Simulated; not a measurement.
# Rh3Th, PBEsol: a self-consistent calculation at fixed positions

Program: an electronic-structure code (development build), plane waves with its own PAW datasets. The cell is strained, with displaced atoms. It was generated, and needn't be a real material.

## Input

Lengths are in Å, energies in eV and positions fractional. Keys for the starting density, mixing and convergence are left out.

```yaml
crystal:
  lattice:
    - [4.12728, 0.052706, -0.022042]
    - [0.052706, 4.237671, 0.025263]
    - [-0.022042, 0.025263, 4.086712]
  atoms:
    - { symbol: Rh, position: [0.993493, 0.51213, 0.529021] }
    - { symbol: Rh, position: [0.489669, 0.988451, 0.485852] }
    - { symbol: Rh, position: [0.436894, 0.510053, 0.017632] }
    - { symbol: Th, position: [0.055806, 0.024579, 0.978964] }
kpoints:
  mp_grid: { grid: [4, 4, 5], shift: [0.5, 0.0, 0.5] }
magnetization:
  spin_polarized: false
scf:
  occupations: { method: fermi_dirac }
  lower_state_search: "off"
hamiltonian:
  pseudopotentials: { kind: paw }
  xc: pbesol
basis:
  ecutwfc: 420
```

## Result

- Free energy: -32074.2417 eV per cell, -8018.5604 eV per atom (its zero depends on the PAW datasets)
- Energy extrapolated to zero smearing: -32074.1725 eV per cell
- Valence electrons: 63
- k-points at the start of the run: 40
- Spin: not polarised

Electrons near each atom are the smooth valence density's integral over a sphere (radii in Å: Rh 1.40, Th 1.40). The spheres may overlap, only waves up to 11 Å⁻¹ are summed, and the values aren't ionic charges.

| Atom | Electrons |
|---|---|
| Rh 1 | 16.29 |
| Rh 2 | 16.34 |
| Rh 3 | 16.40 |
| Th 4 | 8.95 |

Long-wave Fourier components of the smooth valence density, as its integral over the cell times exp(-iG·r), in electrons:

| h k l | d, Å | Re | Im |
|---|---|---|---|
| 0 1 0 | 4.236 | -6.77 | 1.80 |
| 1 0 0 | 4.126 | -6.11 | -7.69 |
| 0 0 1 | 4.086 | -6.64 | 0.62 |
| 1 1 0 | 2.994 | -7.81 | 0.52 |
| 0 1 1 | 2.959 | -6.89 | -2.67 |
| 0 1 -1 | 2.923 | -7.03 | -0.24 |
| 1 0 -1 | 2.920 | -5.64 | -9.42 |
| 1 -1 0 | 2.919 | -7.89 | 2.77 |
| 1 0 1 | 2.888 | -6.46 | -0.67 |
| 1 1 1 | 2.416 | 27.2 | 1.19 |
| 1 1 -1 | 2.414 | 26.6 | 4.09 |
| 1 -1 -1 | 2.394 | 25.8 | 5.62 |
| 1 -1 1 | 2.357 | 26.5 | 2.88 |
| 0 2 0 | 2.118 | 22.8 | -1.34 |

This state isn't known to be the ground state.
